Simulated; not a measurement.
# Bi4N6, r2SCAN with spin-orbit coupling: a self-consistent calculation at fixed positions

Program: an electronic-structure code (development build), plane waves with its own PAW datasets. The cell is a known structure type with other elements put in, at an estimated volume. It was generated, and needn't be a real material.

## Input

Lengths are in Å, energies in eV and positions fractional. Keys for the starting density, mixing and convergence are left out.

```yaml
crystal:
  lattice:
    - [0.0, 5.335169, 0.0]
    - [2.683675, -2.667584, 4.698336]
    - [4.405862, 0.0, -4.698336]
  atoms:
    - { symbol: Bi, position: [0.438, 0.16, 0.135] }
    - { symbol: Bi, position: [0.722, 0.16, 0.635] }
    - { symbol: Bi, position: [0.839, 0.0, 0.0] }
    - { symbol: Bi, position: [0.161, 0.0, 0.5] }
    - { symbol: "N", position: [0.074, 0.426, 0.474] }
    - { symbol: "N", position: [0.352, 0.426, 0.974] }
    - { symbol: "N", position: [0.518, 0.78, 0.299] }
    - { symbol: "N", position: [0.262, 0.78, 0.799] }
    - { symbol: "N", position: [0.924, 0.562, 0.081] }
    - { symbol: "N", position: [0.638, 0.562, 0.581] }
kpoints:
  mp_grid: { grid: [4, 4, 3], shift: [0.0, 0.5, 0.0] }
magnetization:
  noncollinear: true
  spin_orbit: true
scf:
  occupations: { method: fermi_dirac, width: 0.0812 }
hamiltonian:
  pseudopotentials: { kind: paw_fr }
  xc: r2scan
basis:
  ecutwfc: 500
```

## Result

- Free energy: -51789.6977 eV per cell, -5178.9698 eV per atom (its zero depends on the PAW datasets)
- Energy extrapolated to zero smearing: -51789.5928 eV per cell
- Valence electrons: 90
- k-points at the start of the run: 48 (the crystal's symmetry wasn't imposed)
- Spin: spinor wavefunctions, with every site's spin moment under 0.01 μB

Electrons near each atom are the smooth valence density's integral over a sphere (radii in Å: Bi 1.40, N 1.02). The spheres may overlap, only waves up to 11 Å⁻¹ are summed, and the values aren't ionic charges.

| Atom | Electrons |
|---|---|
| Bi 1 | 12.89 |
| Bi 2 | 12.89 |
| Bi 3 | 12.75 |
| Bi 4 | 12.75 |
| N 5 | 4.29 |
| N 6 | 4.29 |
| N 7 | 4.29 |
| N 8 | 4.29 |
| N 9 | 4.20 |
| N 10 | 4.20 |

Long-wave Fourier components of the smooth valence density, as its integral over the cell times exp(-iG·r), in electrons:

| h k l | d, Å | Re | Im |
|---|---|---|---|
| 0 1 0 | 5.171 | 21.3 | -11.5 |
| 1 0 0 | 4.742 | -2.76 | 2.79 |
| 1 -1 0 | 4.742 | -2.76 | -2.79 |
| 1 0 -1 | 4.028 | 2.09 | -1.00 |
| 1 -1 1 | 4.028 | -2.09 | -1.00 |
| 1 0 1 | 3.533 | -9.75 | 8.43 |
| 1 -1 -1 | 3.533 | 9.75 | 8.43 |
| 0 0 2 | 3.078 | 18.4 | -15.5 |
| 0 1 -2 | 3.072 | 19.3 | -0.64 |
| 1 1 -1 | 2.912 | -4.60 | 3.11 |
| 1 -2 1 | 2.912 | 4.60 | 3.11 |
| 1 1 0 | 2.896 | 4.69 | 5.48 |
| 1 -2 0 | 2.896 | 4.69 | -5.48 |
| 1 0 -2 | 2.757 | 2.26 | -5.60 |

A later search on this cell and these settings reached a lower state, so the state above isn't the ground state.
